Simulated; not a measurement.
# La2Cu2Si2, a composed functional: a self-consistent calculation at fixed positions

Program: an electronic-structure code (development build), plane waves with its own PAW datasets. The cell is strained, with displaced atoms. It was generated, and needn't be a real material.

## Input

Lengths are in Å, energies in eV and positions fractional. Keys for the starting density, mixing and convergence are left out.

```yaml
crystal:
  lattice:
    - [4.37468, 0.006103, 0.011368]
    - [-2.182054, 3.800948, 0.004453]
    - [0.021734, 0.022379, 8.346883]
  atoms:
    - { symbol: La, position: [0.972961, 0.961908, 0.994894] }
    - { symbol: La, position: [0.019704, 0.017306, 0.492978] }
    - { symbol: Cu, position: [0.307193, 0.675474, 0.247205] }
    - { symbol: Cu, position: [0.66701, 0.405506, 0.757982] }
    - { symbol: Si, position: [0.337919, 0.6977, 0.737925] }
    - { symbol: Si, position: [0.65633, 0.341077, 0.259828] }
kpoints:
  mp_grid: { grid: [5, 5, 2], shift: [0.5, 0.5, 0.0] }
magnetization:
  spin_polarized: false
scf:
  occupations: { method: gaussian, width: 0.1067 }
  lower_state_search: "off"
hamiltonian:
  pseudopotentials: { kind: paw }
  xc: { exchange: r2scan, correlation: pbe }
basis:
  ecutwfc: 500
```

## Result

- Free energy: -27071.0287 eV per cell, -4511.8381 eV per atom (its zero depends on the PAW datasets)
- Energy extrapolated to zero smearing: -27071.0262 eV per cell
- Valence electrons: 68
- k-points at the start of the run: 26
- Spin: not polarised

Electrons near each atom are the smooth valence density's integral over a sphere (radii in Å: La 1.40, Cu 1.40, Si 1.40). The spheres may overlap, only waves up to 11 Å⁻¹ are summed, and the values aren't ionic charges.

| Atom | Electrons |
|---|---|
| La 1 | 8.10 |
| La 2 | 8.12 |
| Cu 3 | 18.57 |
| Cu 4 | 18.59 |
| Si 5 | 3.34 |
| Si 6 | 3.35 |

Long-wave Fourier components of the smooth valence density, as the integral over the cell of the density times exp(-iG·r), in electrons:

| h k l | d, Å | Re | Im |
|---|---|---|---|
| 0 0 1 | 8.347 | 0.75 | -0.14 |
| 0 0 2 | 4.173 | -24.8 | 1.98 |
| 0 1 0 | 3.804 | -11.2 | 6.29 |
| 1 0 0 | 3.797 | -4.70 | -0.89 |
| 1 -1 0 | 3.788 | -2.89 | -4.95 |
| 0 1 1 | 3.468 | 18.7 | -4.05 |
| 1 0 1 | 3.466 | -25.6 | -0.38 |
| 0 1 -1 | 3.454 | -20.2 | 7.00 |
| 1 -1 1 | 3.452 | 23.9 | 8.07 |
| 1 -1 -1 | 3.447 | -24.2 | -9.76 |
| 1 0 -1 | 3.447 | 24.8 | 4.14 |
| 0 1 2 | 2.819 | 27.2 | -4.86 |
| 1 0 2 | 2.819 | 18.0 | 1.19 |
| 1 -1 2 | 2.807 | 20.4 | 4.30 |

This state isn't known to be the ground state.
